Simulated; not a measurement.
# TeSe2, RPBE: a self-consistent calculation at fixed positions

Program: an electronic-structure code (development build), plane waves with its own PAW datasets. The cell is a crystal's, with a point defect. It was generated, and needn't be a real material.

## Input

Lengths are in Å, energies in eV and positions fractional. Keys for the starting density, mixing and convergence are left out.

```yaml
crystal:
  lattice:
    - [2.147075, 3.713696, 0.008698]
    - [-2.39935, 3.859348, -0.013269]
    - [0.025322, -0.003042, 5.24346]
  atoms:
    - { symbol: Te, position: [0.025857, 0.187074, 0.629187] }
    - { symbol: Se, position: [0.785085, 0.05778, 0.988421] }
    - { symbol: Se, position: [0.295576, 0.677518, 0.345496] }
kpoints:
  mp_grid: { grid: [5, 5, 4], shift: [0.0, 0.5, 0.5] }
magnetization:
  spin_polarized: false
scf:
  occupations: { method: fermi_dirac }
  lower_state_search: "off"
hamiltonian:
  pseudopotentials: { kind: paw }
  xc: rpbe
basis:
  ecutwfc: 420
```

## Result

- Free energy: -17938.3659 eV per cell, -5979.4553 eV per atom (its zero depends on the PAW datasets)
- Energy extrapolated to zero smearing: -17938.3486 eV per cell
- Valence electrons: 48
- k-points at the start of the run: 50
- Spin: not polarised

Electrons near each atom are the smooth valence density's integral over a sphere (radii in Å: Te 1.40, Se 1.40). The spheres may overlap, only waves up to 11 Å⁻¹ are summed, and the values aren't ionic charges.

| Atom | Electrons |
|---|---|
| Te 1 | 14.13 |
| Se 2 | 14.99 |
| Se 3 | 14.87 |

Long-wave Fourier components of the smooth valence density, as its integral over the cell times exp(-iG·r), in electrons:

| h k l | d, Å | Re | Im |
|---|---|---|---|
| 0 0 1 | 5.243 | -2.92 | -0.99 |
| 0 1 0 | 4.009 | 10.6 | -3.65 |
| 1 0 0 | 3.784 | 10.1 | -1.55 |
| 1 1 0 | 3.780 | 21.4 | 1.56 |
| 0 1 -1 | 3.198 | -4.54 | -11.1 |
| 0 1 1 | 3.171 | 25.9 | 4.13 |
| 1 0 1 | 3.080 | -10.7 | 27.4 |
| 1 1 -1 | 3.068 | -9.02 | 21.3 |
| 1 1 1 | 3.066 | 5.88 | 7.49 |
| 1 0 -1 | 3.057 | 6.03 | 8.19 |
| 0 0 2 | 2.622 | 5.84 | 2.44 |
| 1 -1 0 | 2.269 | -4.03 | 20.6 |
| 1 2 0 | 2.267 | -3.72 | 7.95 |
| 0 1 -2 | 2.203 | 22.1 | -0.55 |

This state isn't known to be the ground state.
